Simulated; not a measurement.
# Cs2Ca2Ag2S6, r2SCAN: a self-consistent calculation at fixed positions

Program: an electronic-structure code (development build), plane waves with its own PAW datasets. The cell is a known structure type with other elements put in, at an estimated volume. It was generated, and needn't be a real material.

## Input

Lengths are in Å, energies in eV and positions fractional. Keys for the starting density, mixing and convergence are left out.

```yaml
crystal:
  lattice:
    - [4.159962, 0.0, 0.0]
    - [2.079981, -7.698295, 0.0]
    - [0.0, 0.0, -10.663316]
  atoms:
    - { symbol: Cs, position: [0.74083, 0.51834, 0.75] }
    - { symbol: Cs, position: [0.25917, 0.48166, 0.25] }
    - { symbol: Ca, position: [0.0, 0.0, 0.0] }
    - { symbol: Ca, position: [0.0, 0.0, 0.5] }
    - { symbol: Ag, position: [0.45546, 0.08908, 0.75] }
    - { symbol: Ag, position: [0.54454, 0.91092, 0.25] }
    - { symbol: S, position: [0.05573, 0.88854, 0.75] }
    - { symbol: S, position: [0.94427, 0.11146, 0.25] }
    - { symbol: S, position: [0.38196, 0.23608, 0.96189] }
    - { symbol: S, position: [0.61804, 0.76392, 0.46189] }
    - { symbol: S, position: [0.61804, 0.76392, 0.03811] }
    - { symbol: S, position: [0.38196, 0.23608, 0.53811] }
kpoints:
  mp_grid: { grid: [5, 3, 2], shift: [0.0, 0.0, 0.5] }
magnetization:
  spin_polarized: false
scf:
  occupations: { method: gaussian, width: 0.0504 }
  lower_state_search: "off"
hamiltonian:
  pseudopotentials: { kind: paw }
  xc: r2scan
basis:
  ecutwfc: 500
```

## Result

- Free energy: -35669.3350 eV per cell, -2972.4446 eV per atom (its zero depends on the PAW datasets)
- Energy extrapolated to zero smearing: -35669.3226 eV per cell
- Valence electrons: 112
- k-points at the start of the run: 8
- Spin: not polarised

Electrons near each atom are the smooth valence density's integral over a sphere (radii in Å: Cs 1.40, Ca 1.40, Ag 1.40, S 1.32). The spheres may overlap, only waves up to 11 Å⁻¹ are summed, and the values aren't ionic charges.

| Atom | Electrons |
|---|---|
| Cs 1 | 6.69 |
| Cs 2 | 6.69 |
| Ca 3 | 8.50 |
| Ca 4 | 8.50 |
| Ag 5 | 18.03 |
| Ag 6 | 18.03 |
| S 7 | 5.23 |
| S 8 | 5.23 |
| S 9 | 5.21 |
| S 10 | 5.21 |
| S 11 | 5.21 |
| S 12 | 5.21 |

Long-wave Fourier components of the smooth valence density, as its integral over the cell times exp(-iG·r), in electrons:

| h k l | d, Å | Re | Im |
|---|---|---|---|
| 0 1 0 | 7.698 | 43.1 | 0.00 |
| 0 1 1 | 6.242 | 14.9 | 0.00 |
| 0 1 -1 | 6.242 | -14.9 | 0.00 |
| 0 0 2 | 5.332 | -21.6 | 0.00 |
| 0 1 2 | 4.383 | -6.54 | 0.00 |
| 0 1 -2 | 4.383 | -6.54 | 0.00 |
| 1 0 0 | 4.016 | -19.5 | 0.00 |
| 1 1 0 | 4.016 | -19.5 | 0.00 |
| 0 2 0 | 3.849 | 21.3 | 0.00 |
| 1 0 1 | 3.758 | 4.12 | 0.00 |
| 1 0 -1 | 3.758 | -4.12 | 0.00 |
| 1 1 1 | 3.758 | -4.12 | 0.00 |
| 1 1 -1 | 3.758 | 4.12 | 0.00 |
| 0 2 1 | 3.620 | 21.0 | 0.00 |

This state isn't known to be the ground state.
